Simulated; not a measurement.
# Ta2Mn4, PBE: a self-consistent calculation at fixed positions

Program: an electronic-structure code (development build), plane waves with its own PAW datasets. The cell is a known structure type with other elements put in, at an estimated volume. It was generated, and needn't be a real material.

## Input

Lengths are in Å, energies in eV and positions fractional. Keys for the starting density, mixing and convergence are left out.

```yaml
crystal:
  lattice:
    - [0.0, 3.455702, 3.455702]
    - [3.455702, 0.0, 3.455702]
    - [3.455702, 3.455702, 0.0]
  atoms:
    - { symbol: Ta, position: [0.0, 0.0, 0.0] }
    - { symbol: Ta, position: [0.25, 0.25, 0.25] }
    - { symbol: Mn, position: [0.625, 0.625, 0.625] }
    - { symbol: Mn, position: [0.125, 0.625, 0.625] }
    - { symbol: Mn, position: [0.625, 0.625, 0.125] }
    - { symbol: Mn, position: [0.625, 0.125, 0.625] }
kpoints:
  mp_grid: { grid: [5, 5, 5], shift: [0.0, 0.0, 0.0] }
magnetization:
  spin_polarized: false
scf:
  occupations: { method: fermi_dirac }
  lower_state_search: "off"
hamiltonian:
  pseudopotentials: { kind: paw }
  xc: pbe
basis:
  ecutwfc: 420
```

## Result

- Free energy: -35461.1482 eV per cell, -5910.1914 eV per atom (its zero depends on the PAW datasets)
- Energy extrapolated to zero smearing: -35460.9835 eV per cell
- Valence electrons: 86
- k-points at the start of the run: 10
- Spin: not polarised

Electrons near each atom are the smooth valence density's integral over a sphere (radii in Å: Ta 1.40, Mn 1.40). The spheres may overlap, only waves up to 11 Å⁻¹ are summed, and the values aren't ionic charges.

| Atom | Electrons |
|---|---|
| Ta 1 | 11.18 |
| Ta 2 | 11.18 |
| Mn 3 | 15.07 |
| Mn 4 | 15.07 |
| Mn 5 | 15.07 |
| Mn 6 | 15.07 |

Long-wave Fourier components of the smooth valence density, as the integral over the cell of the density times exp(-iG·r), in electrons:

| h k l | d, Å | Re | Im |
|---|---|---|---|
| 0 1 0 | 3.990 | -8.43 | 8.43 |
| 1 0 0 | 3.990 | -8.43 | 8.43 |
| 0 0 1 | 3.990 | -8.43 | 8.43 |
| 1 1 1 | 3.990 | -8.43 | -8.43 |
| 1 -1 0 | 2.444 | 9.80 | 0.00 |
| 0 1 -1 | 2.444 | 9.80 | 0.00 |
| 1 0 -1 | 2.444 | 9.80 | 0.00 |
| 1 2 1 | 2.444 | 9.80 | 0.00 |
| 2 1 1 | 2.444 | 9.80 | 0.00 |
| 1 1 2 | 2.444 | 9.80 | 0.00 |
| 0 2 1 | 2.084 | 14.6 | 14.6 |
| 2 0 1 | 2.084 | 14.6 | 14.6 |
| 1 1 -1 | 2.084 | 14.6 | -14.6 |
| 1 2 0 | 2.084 | 14.6 | 14.6 |

This state isn't known to be the ground state. Spin polarisation was switched off, and a magnetic state may lie much lower.
